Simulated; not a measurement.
# K2Al2Si2O8, a composed functional: a self-consistent calculation at fixed positions

Program: an electronic-structure code (development build), plane waves with its own PAW datasets. The cell matches entry 9001818 of the Crystallography Open Database, at 0.995 times its volume per atom.

## Input

Lengths are in Å, energies in eV and positions fractional. Keys for the starting density, mixing and convergence are left out.

```yaml
crystal:
  lattice:
    - [2.573784, 4.457921, 0.0]
    - [-2.573784, 4.457921, 0.0]
    - [0.0, 0.0, 8.690075]
  atoms:
    - { symbol: K, position: [0.0, 0.0, 0.25] }
    - { symbol: K, position: [0.0, 0.0, 0.75] }
    - { symbol: Al, position: [0.33333, 0.33334, 0.0594] }
    - { symbol: Al, position: [0.66667, 0.66666, 0.5594] }
    - { symbol: Si, position: [0.33333, 0.33334, 0.4416] }
    - { symbol: Si, position: [0.66667, 0.66666, 0.9416] }
    - { symbol: O, position: [0.616, 0.395, 0.0] }
    - { symbol: O, position: [0.989, 0.616, 0.0] }
    - { symbol: O, position: [0.395, 0.989, 0.0] }
    - { symbol: O, position: [0.011, 0.605, 0.5] }
    - { symbol: O, position: [0.605, 0.384, 0.5] }
    - { symbol: O, position: [0.384, 0.011, 0.5] }
    - { symbol: O, position: [0.33333, 0.33334, 0.26] }
    - { symbol: O, position: [0.66667, 0.66666, 0.76] }
kpoints:
  mp_grid: { grid: [4, 4, 2], shift: [0.0, 0.0, 0.5] }
magnetization:
  spin_polarized: false
scf:
  occupations: { method: fermi_dirac }
  lower_state_search: "off"
hamiltonian:
  pseudopotentials: { kind: paw }
  xc:
    exchange: { pbe: { weight: 1.0, kappa: 0.625, mu: 0.1255 } }
    correlation: pbe
basis:
  ecutwfc: 420
```

## Result

- Free energy: -9800.7649 eV per cell, -700.0546 eV per atom (its zero depends on the PAW datasets)
- Energy extrapolated to zero smearing: -9800.7649 eV per cell
- Valence electrons: 80
- k-points at the start of the run: 5
- Spin: not polarised

Electrons near each atom are the smooth valence density's integral over a sphere (radii in Å: K 1.40, Al 1.40, Si 1.40, O 0.95). The spheres may overlap, only waves up to 11 Å⁻¹ are summed, and the values aren't ionic charges.

| Atom | Electrons |
|---|---|
| K 1 | 7.83 |
| K 2 | 7.83 |
| Al 3 | 4.88 |
| Al 4 | 4.88 |
| Si 5 | 7.53 |
| Si 6 | 7.53 |
| O 7 | 5.90 |
| O 8 | 5.90 |
| O 9 | 5.90 |
| O 10 | 5.90 |
| O 11 | 5.90 |
| O 12 | 5.90 |
| O 13 | 5.93 |
| O 14 | 5.93 |

Long-wave Fourier components of the smooth valence density, as the integral over the cell of the density times exp(-iG·r), in electrons:

| h k l | d, Å | Re | Im |
|---|---|---|---|
| 0 1 0 | 4.458 | -1.21 | 0.00 |
| 1 0 0 | 4.458 | -1.21 | 0.00 |
| 1 1 0 | 4.458 | -1.21 | 0.00 |
| 0 0 2 | 4.345 | 13.2 | 2.29 |
| 0 1 1 | 3.966 | -10.7 | 2.92 |
| 0 1 -1 | 3.966 | 10.7 | 2.92 |
| 1 0 1 | 3.966 | -10.7 | 2.92 |
| 1 0 -1 | 3.966 | 10.7 | 2.92 |
| 1 1 1 | 3.966 | 10.7 | -2.92 |
| 1 1 -1 | 3.966 | -10.7 | -2.92 |
| 0 1 2 | 3.111 | -11.9 | -0.91 |
| 0 1 -2 | 3.111 | -11.9 | 0.91 |
| 1 0 2 | 3.111 | -11.9 | -0.91 |
| 1 0 -2 | 3.111 | -11.9 | 0.91 |

This state isn't known to be the ground state.
